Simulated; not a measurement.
# RhFe, r2SCAN with spin-orbit coupling: a self-consistent calculation at fixed positions

Program: an electronic-structure code (development build), plane waves with its own PAW datasets. The cell is a known structure type with other elements put in, then strained and with its atoms displaced. It was generated, and needn't be a real material.

## Input

Lengths are in Å, energies in eV and positions fractional. Keys for the starting density, mixing and convergence are left out.

```yaml
crystal:
  lattice:
    - [3.00034, 0.048634, -0.020033]
    - [0.048634, 2.841352, -0.077978]
    - [-0.020033, -0.077978, 3.023098]
  atoms:
    - { symbol: Rh, position: [0.921598, 0.999226, 0.951576] }
    - { symbol: Fe, position: [0.513974, 0.51187, 0.469693] }
kpoints:
  mp_grid: { grid: [6, 6, 6], shift: [0.0, 0.5, 0.0] }
magnetization:
  noncollinear: true
  spin_orbit: true
scf:
  occupations: { method: fermi_dirac, width: 0.0195 }
hamiltonian:
  pseudopotentials: { kind: paw_fr }
  xc: r2scan
basis:
  ecutwfc: 500
```

## Result

- Free energy: -10891.3104 eV per cell, -5445.6552 eV per atom (its zero depends on the PAW datasets)
- Energy extrapolated to zero smearing: -10891.3056 eV per cell
- Valence electrons: 33
- k-points at the start of the run: 108
- Spin: spinor wavefunctions, with every site's spin moment under 0.01 μB

Electrons near each atom are the smooth valence density's integral over a sphere (radii in Å: Rh 1.40, Fe 1.40). The spheres may overlap, only waves up to 11 Å⁻¹ are summed, and the values aren't ionic charges.

| Atom | Electrons |
|---|---|
| Rh 1 | 16.49 |
| Fe 2 | 16.04 |

Long-wave Fourier components of the smooth valence density, as the integral over the cell of the density times exp(-iG·r), in electrons:

| h k l | d, Å | Re | Im |
|---|---|---|---|
| 0 0 1 | 3.020 | -1.03 | 1.06 |
| 1 0 0 | 2.999 | -1.99 | 6.11 |
| 0 1 0 | 2.837 | -0.85 | 0.88 |
| 1 0 -1 | 2.141 | 15.8 | -1.08 |
| 0 1 -1 | 2.124 | 15.5 | -4.47 |
| 1 0 1 | 2.115 | 13.8 | 6.05 |
| 1 1 0 | 2.096 | 14.9 | 1.97 |
| 1 -1 0 | 2.028 | 14.5 | 3.06 |
| 0 1 1 | 2.015 | 14.8 | 3.02 |
| 1 1 -1 | 1.761 | -1.63 | 3.56 |
| 1 -1 1 | 1.707 | -3.41 | 2.34 |
| 1 1 1 | 1.685 | -3.52 | 3.30 |
| 1 -1 -1 | 1.661 | -2.00 | 2.22 |
| 0 0 2 | 1.510 | 8.74 | 4.44 |

A later search on this cell and these settings reached a lower state, so the state above isn't the ground state.
